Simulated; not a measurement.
# C4Zr4H2BaGa2, r2SCAN: a self-consistent calculation at fixed positions

Program: an electronic-structure code (development build), plane waves with its own PAW datasets. The cell is a stack of two films. It was generated, and needn't be a real material.

## Input

Lengths are in Å, energies in eV and positions fractional. Keys for the starting density, mixing and convergence are left out.

```yaml
crystal:
  lattice:
    - [3.950911, -0.023933, 0.047407]
    - [1.996181, -3.431125, -0.003373]
    - [0.18537, 0.122252, 15.410204]
  atoms:
    - { symbol: C, position: [0.729379, 0.715788, 0.095771] }
    - { symbol: C, position: [0.098477, 0.973787, 0.21788] }
    - { symbol: C, position: [0.438791, 0.330488, 0.365621] }
    - { symbol: C, position: [0.75275, 0.727936, 0.481699] }
    - { symbol: Zr, position: [0.091563, 0.050717, 0.034052] }
    - { symbol: Zr, position: [0.465191, 0.332958, 0.15419] }
    - { symbol: Zr, position: [0.805306, 0.685405, 0.277356] }
    - { symbol: Zr, position: [0.118505, 0.019886, 0.418433] }
    - { symbol: H, position: [0.922855, 0.560793, 0.708181] }
    - { symbol: H, position: [0.182202, 0.96272, 0.623211] }
    - { symbol: Ba, position: [0.484566, 0.323639, 0.668615] }
    - { symbol: Ga, position: [0.887947, 0.554706, 0.882728] }
    - { symbol: Ga, position: [0.208876, 0.957806, 0.893484] }
kpoints:
  mp_grid: { grid: [5, 5, 2], shift: [0.5, 0.5, 0.5] }
magnetization:
  spin_polarized: false
scf:
  occupations: { method: fermi_dirac, width: 0.0884 }
  lower_state_search: "off"
hamiltonian:
  pseudopotentials: { kind: paw }
  xc: r2scan
basis:
  ecutwfc: 500
```

## Result

- Free energy: -31357.3039 eV per cell, -2412.1003 eV per atom (its zero depends on the PAW datasets)
- Energy extrapolated to zero smearing: -31357.2271 eV per cell
- Valence electrons: 102
- k-points at the start of the run: 25
- Spin: not polarised

Electrons near each atom are the smooth valence density's integral over a sphere (radii in Å: C 1.06, Zr 1.40, H 0.66, Ba 1.40, Ga 1.40). The spheres may overlap, only waves up to 11 Å⁻¹ are summed, and the values aren't ionic charges.

| Atom | Electrons |
|---|---|
| C 1 | 3.69 |
| C 2 | 3.71 |
| C 3 | 3.54 |
| C 4 | 3.33 |
| Zr 5 | 10.32 |
| Zr 6 | 10.31 |
| Zr 7 | 10.13 |
| Zr 8 | 9.96 |
| H 9 | 0.69 |
| H 10 | 0.66 |
| Ba 11 | 7.48 |
| Ga 12 | 12.42 |
| Ga 13 | 12.93 |

Long-wave Fourier components of the smooth valence density, as its integral over the cell times exp(-iG·r), in electrons:

| h k l | d, Å | Re | Im |
|---|---|---|---|
| 0 0 1 | 15.405 | 17.2 | -12.1 |
| 0 0 2 | 7.703 | 1.33 | 13.3 |
| 0 0 3 | 5.135 | -4.04 | 6.79 |
| 0 0 4 | 3.851 | -20.7 | 13.9 |
| 1 1 0 | 3.439 | -1.59 | -12.8 |
| 0 1 0 | 3.419 | 5.96 | 3.30 |
| 1 0 0 | 3.402 | 12.5 | -4.47 |
| 1 1 1 | 3.365 | 5.90 | -11.2 |
| 0 1 -1 | 3.349 | 1.58 | 4.18 |
| 1 1 -1 | 3.347 | -6.67 | -8.75 |
| 1 0 1 | 3.342 | 11.5 | -0.29 |
| 0 1 1 | 3.326 | 1.32 | -1.07 |
| 1 0 -1 | 3.302 | 4.27 | -6.91 |
| 1 1 2 | 3.155 | 23.3 | -18.9 |

This state isn't known to be the ground state.
